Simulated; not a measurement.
# Se4Zr2As6, r2SCAN with spin-orbit coupling: a self-consistent calculation at fixed positions

Program: an electronic-structure code (development build), plane waves with its own PAW datasets. The cell is a known structure type with other elements put in, at an estimated volume. It was generated, and needn't be a real material.

## Input

Lengths are in Å, energies in eV and positions fractional. Keys for the starting density, mixing and convergence are left out.

```yaml
crystal:
  lattice:
    - [6.754222, 0.0, 0.0]
    - [3.377111, -5.85691, 0.0]
    - [2.282176, 0.0, -6.700023]
  atoms:
    - { symbol: Se, position: [0.0, 0.0, 0.0] }
    - { symbol: Se, position: [0.1571, 0.6858, 0.5] }
    - { symbol: Se, position: [0.8429, 0.3142, 0.5] }
    - { symbol: Zr, position: [0.66845, 0.6631, 0.0] }
    - { symbol: Zr, position: [0.33155, 0.3369, 0.0] }
    - { symbol: Se, position: [0.5, 0.0, 0.5] }
    - { symbol: As, position: [0.92427, 0.6392, 0.22441] }
    - { symbol: As, position: [0.43653, 0.6392, 0.77559] }
    - { symbol: As, position: [0.07573, 0.3608, 0.77559] }
    - { symbol: As, position: [0.56347, 0.3608, 0.22441] }
    - { symbol: As, position: [0.28513, 0.0, 0.22275] }
    - { symbol: As, position: [0.71487, 0.0, 0.77725] }
kpoints:
  mp_grid: { grid: [3, 3, 3], shift: [0.0, 0.5, 0.5] }
magnetization:
  noncollinear: true
  spin_orbit: true
scf:
  occupations: { method: cold, width: 0.0405 }
hamiltonian:
  pseudopotentials: { kind: paw_fr }
  xc: r2scan
basis:
  ecutwfc: 500
```

## Result

- Free energy: -59447.6898 eV per cell, -4953.9741 eV per atom (its zero depends on the PAW datasets)
- Energy extrapolated to zero smearing: -59447.6902 eV per cell
- Valence electrons: 178
- k-points at the start of the run: 10
- Spin: spinor wavefunctions, with every site's spin moment under 0.01 μB

Electrons near each atom are the smooth valence density's integral over a sphere (radii in Å: Se 1.40, Zr 1.40, As 1.40). The spheres may overlap, only waves up to 11 Å⁻¹ are summed, and the values aren't ionic charges.

| Atom | Electrons |
|---|---|
| Se 1 | 14.80 |
| Se 2 | 14.74 |
| Se 3 | 14.74 |
| Zr 4 | 10.19 |
| Zr 5 | 10.19 |
| Se 6 | 14.74 |
| As 7 | 14.00 |
| As 8 | 14.00 |
| As 9 | 14.00 |
| As 10 | 14.00 |
| As 11 | 14.03 |
| As 12 | 14.03 |

Long-wave Fourier components of the smooth valence density, as its integral over the cell times exp(-iG·r), in electrons:

| h k l | d, Å | Re | Im |
|---|---|---|---|
| 0 0 1 | 6.700 | 4.35 | 0.00 |
| 0 1 0 | 5.857 | -0.22 | 0.00 |
| 1 0 0 | 5.612 | -0.38 | 0.00 |
| 1 1 0 | 5.612 | -0.38 | 0.00 |
| 1 0 1 | 5.065 | -0.83 | 0.00 |
| 1 1 1 | 5.065 | -0.83 | 0.00 |
| 0 1 1 | 4.410 | 0.81 | 0.00 |
| 0 1 -1 | 4.410 | 0.81 | 0.00 |
| 1 0 -1 | 3.805 | 5.67 | 0.00 |
| 1 1 -1 | 3.805 | 5.67 | 0.00 |
| 0 0 2 | 3.350 | -1.39 | 0.00 |
| 2 1 1 | 3.333 | -14.2 | 0.00 |
| 1 2 0 | 3.332 | -12.6 | 0.00 |
| 1 -1 0 | 3.332 | -12.6 | 0.00 |

This state isn't known to be the ground state.
